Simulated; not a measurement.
# Th2Cl8, r2SCAN: a self-consistent calculation at fixed positions

Program: an electronic-structure code (development build), plane waves with its own PAW datasets. The cell is strained, with displaced atoms. It was generated, and needn't be a real material.

## Input

Lengths are in Å, energies in eV and positions fractional. Keys for the starting density, mixing and convergence are left out.

```yaml
crystal:
  lattice:
    - [-4.224691, 4.181361, 3.745359]
    - [4.169372, -4.180379, 3.681475]
    - [4.289668, 4.245357, -3.744245]
  atoms:
    - { symbol: Th, position: [0.09469, 0.850662, 0.229567] }
    - { symbol: Th, position: [0.909951, 0.146065, 0.78217] }
    - { symbol: Cl, position: [0.359419, 0.825241, 0.572331] }
    - { symbol: Cl, position: [0.767995, 0.702931, 0.427571] }
    - { symbol: Cl, position: [0.746883, 0.812025, 0.937862] }
    - { symbol: Cl, position: [0.785447, 0.369388, 0.094075] }
    - { symbol: Cl, position: [0.626913, 0.19665, 0.459276] }
    - { symbol: Cl, position: [0.192557, 0.621668, 0.923054] }
    - { symbol: Cl, position: [0.275431, 0.224497, 0.08966] }
    - { symbol: Cl, position: [0.187918, 0.281087, 0.561598] }
kpoints:
  mp_grid: { grid: [3, 3, 3], shift: [0.5, 0.0, 0.5] }
magnetization:
  spin_polarized: false
scf:
  occupations: { method: gaussian, width: 0.0282 }
  lower_state_search: "off"
hamiltonian:
  pseudopotentials: { kind: paw }
  xc: r2scan
basis:
  ecutwfc: 500
```

## Result

- Free energy: -35181.1856 eV per cell, -3518.1186 eV per atom (its zero depends on the PAW datasets)
- Energy extrapolated to zero smearing: -35181.1856 eV per cell
- Valence electrons: 80
- k-points at the start of the run: 14
- Spin: not polarised

Electrons near each atom are the smooth valence density's integral over a sphere (radii in Å: Th 1.40, Cl 1.28). The spheres may overlap, only waves up to 11 Å⁻¹ are summed, and the values aren't ionic charges.

| Atom | Electrons |
|---|---|
| Th 1 | 8.43 |
| Th 2 | 8.44 |
| Cl 3 | 6.27 |
| Cl 4 | 6.24 |
| Cl 5 | 6.34 |
| Cl 6 | 6.26 |
| Cl 7 | 6.27 |
| Cl 8 | 6.30 |
| Cl 9 | 6.32 |
| Cl 10 | 6.25 |

Long-wave Fourier components of the smooth valence density, as its integral over the cell times exp(-iG·r), in electrons:

| h k l | d, Å | Re | Im |
|---|---|---|---|
| 0 0 1 | 6.016 | 1.34 | -0.83 |
| 1 -1 0 | 5.924 | 0.79 | -0.30 |
| 1 0 -1 | 5.622 | 9.56 | -0.16 |
| 1 0 0 | 5.572 | 10.9 | 0.20 |
| 0 1 -1 | 5.570 | -8.64 | -1.06 |
| 0 1 0 | 5.540 | 6.35 | -0.97 |
| 1 -1 -1 | 4.229 | 20.7 | 2.68 |
| 1 -1 1 | 4.213 | -17.3 | -0.49 |
| 1 1 -1 | 3.713 | 0.35 | 2.54 |
| 1 0 -2 | 3.403 | 1.94 | -0.24 |
| 0 1 -2 | 3.388 | 4.44 | -0.30 |
| 1 0 1 | 3.370 | 6.67 | 0.73 |
| 2 -1 -1 | 3.370 | 0.41 | -1.92 |
| 0 1 1 | 3.367 | -1.62 | 1.59 |

This state isn't known to be the ground state.
